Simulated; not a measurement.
# Ru2F6, PBEsol: a self-consistent calculation at fixed positions

Program: an electronic-structure code (development build), plane waves with its own PAW datasets. The cell is strained, with displaced atoms. It was generated, and needn't be a real material.

## Input

Lengths are in Å, energies in eV and positions fractional. Keys for the starting density, mixing and convergence are left out.

```yaml
crystal:
  lattice:
    - [0.009504, -2.759715, 4.041782]
    - [2.308877, -1.668514, -4.085954]
    - [3.145404, 1.646177, 4.083264]
  atoms:
    - { symbol: Ru, position: [0.995748, 0.995461, 0.993965], spin: 2, spin_axis: [1.0, 0.0, 0.0] }
    - { symbol: Ru, position: [0.500974, 0.499047, 0.491885], spin: 2, spin_axis: [-0.5, 0.86602, 0.0] }
    - { symbol: F, position: [0.408482, 0.909851, 0.758864] }
    - { symbol: F, position: [0.090079, 0.258772, 0.76234] }
    - { symbol: F, position: [0.739237, 0.596456, 0.755838] }
    - { symbol: F, position: [0.600825, 0.118284, 0.265255] }
    - { symbol: F, position: [0.890332, 0.736159, 0.25006] }
    - { symbol: F, position: [0.262536, 0.405248, 0.248826] }
kpoints:
  mp_grid: { grid: [5, 4, 4], shift: [0.0, 0.5, 0.0] }
magnetization:
  noncollinear: true
  spin_orbit: false
scf:
  occupations: { method: fermi_dirac, width: 0.0562 }
hamiltonian:
  pseudopotentials: { kind: paw }
  xc: pbesol
total_charge: 2
basis:
  ecutwfc: 420
```

## Result

- Free energy: -16445.3271 eV per cell, -2055.6659 eV per atom (its zero depends on the PAW datasets)
- Energy extrapolated to zero smearing: -16445.3003 eV per cell
- Valence electrons: 72
- k-points at the start of the run: 40
- Spin: spinor wavefunctions
- Total spin moment of the cell: about (1.9, 3.5, 0.0) μB

Electrons near each atom are the smooth valence density's integral over a sphere (radii in Å: Ru 1.40, F 0.96). The spheres may overlap, only waves up to 11 Å⁻¹ are summed, and the values aren't ionic charges. The spin moments are the program's own, under a smooth weight round each atom that overlaps its neighbours', so an atom can show some of a neighbour's spin and they needn't add up to the total.

| Atom | Electrons | Spin moment (x, y, z), μB |
|---|---|---|
| Ru 1 | 14.90 | 0.66, 1.21, 0.00 |
| Ru 2 | 15.22 | 0.68, 1.26, 0.00 |
| F 3 | 6.61 | 0.12, 0.22, 0.00 |
| F 4 | 6.60 | 0.12, 0.23, 0.00 |
| F 5 | 6.62 | 0.13, 0.24, 0.00 |
| F 6 | 6.65 | 0.15, 0.27, 0.00 |
| F 7 | 6.62 | 0.14, 0.25, 0.00 |
| F 8 | 6.63 | 0.14, 0.25, 0.00 |

Long-wave Fourier components of the smooth valence density, as its integral over the cell times exp(-iG·r), in electrons:

| h k l | d, Å | Re | Im |
|---|---|---|---|
| 0 0 1 | 4.608 | 0.52 | -0.14 |
| 0 1 0 | 4.153 | -1.29 | -0.55 |
| 1 0 0 | 4.078 | -1.06 | 1.27 |
| 1 -1 1 | 4.069 | -0.77 | -0.24 |
| 0 1 -1 | 3.674 | 23.1 | -1.27 |
| 1 0 1 | 3.640 | 23.7 | 0.86 |
| 1 -1 0 | 3.626 | 23.1 | -0.57 |
| 0 1 1 | 2.711 | 14.8 | 1.99 |
| 1 -1 2 | 2.683 | 14.8 | 0.84 |
| 1 0 -1 | 2.682 | 15.6 | -1.32 |
| 1 1 0 | 2.499 | 1.79 | 0.34 |
| 1 -2 1 | 2.490 | 1.81 | -0.05 |
| 2 -1 1 | 2.447 | 0.72 | 0.88 |
| 0 1 -2 | 2.329 | 0.28 | 0.07 |

This state isn't known to be the ground state.
